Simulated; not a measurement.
# ZrGa3, a composed functional: a self-consistent calculation at fixed positions

Program: an electronic-structure code (development build), plane waves with its own PAW datasets. The cell is a crystal's, with a point defect. It was generated, and needn't be a real material.

## Input

Lengths are in Å, energies in eV and positions fractional. Keys for the starting density, mixing and convergence are left out.

```yaml
crystal:
  lattice:
    - [4.00984, 0.026295, 0.033689]
    - [0.026295, 4.074206, 0.06334]
    - [0.033689, 0.06334, 4.163288]
  atoms:
    - { symbol: Zr, position: [0.047313, 0.478446, 0.481919] }
    - { symbol: Ga, position: [0.475453, 0.045224, 0.560692] }
    - { symbol: Ga, position: [0.553565, 0.486685, 0.93542] }
    - { symbol: Ga, position: [0.923183, 0.947411, 0.071976] }
kpoints:
  mp_grid: { grid: [5, 5, 4], shift: [0.0, 0.0, 0.0] }
magnetization:
  spin_polarized: false
scf:
  occupations: { method: gaussian, width: 0.0126 }
  lower_state_search: "off"
hamiltonian:
  pseudopotentials: { kind: paw }
  xc: { exchange: rpw86, correlation: lda }
basis:
  ecutwfc: 420
```

## Result

- Free energy: -15810.5886 eV per cell, -3952.6471 eV per atom (its zero depends on the PAW datasets)
- Energy extrapolated to zero smearing: -15810.5884 eV per cell
- Valence electrons: 51
- k-points at the start of the run: 51
- Spin: not polarised

Electrons near each atom are the smooth valence density's integral over a sphere (radii in Å: Zr 1.40, Ga 1.40). The spheres may overlap, only waves up to 11 Å⁻¹ are summed, and the values aren't ionic charges.

| Atom | Electrons |
|---|---|
| Zr 1 | 10.27 |
| Ga 2 | 12.37 |
| Ga 3 | 12.37 |
| Ga 4 | 12.29 |

Long-wave Fourier components of the smooth valence density, as its integral over the cell times exp(-iG·r), in electrons:

| h k l | d, Å | Re | Im |
|---|---|---|---|
| 0 0 1 | 4.161 | 1.36 | 2.54 |
| 0 1 0 | 4.072 | 1.62 | -1.50 |
| 1 0 0 | 4.009 | -3.39 | 4.33 |
| 0 1 1 | 2.956 | -0.49 | 1.69 |
| 1 0 1 | 2.911 | 3.14 | -1.33 |
| 1 1 0 | 2.875 | 0.35 | 6.32 |
| 0 1 -1 | 2.867 | -5.46 | 8.40 |
| 1 0 -1 | 2.864 | 1.25 | 20.0 |
| 1 -1 0 | 2.839 | 3.84 | -3.72 |
| 1 1 1 | 2.403 | 26.7 | -0.08 |
| 1 -1 -1 | 2.356 | 20.7 | 2.24 |
| 1 -1 1 | 2.335 | 26.9 | -3.26 |
| 1 1 -1 | 2.330 | 20.0 | 3.47 |
| 0 0 2 | 2.081 | 17.8 | -4.65 |

This state isn't known to be the ground state.
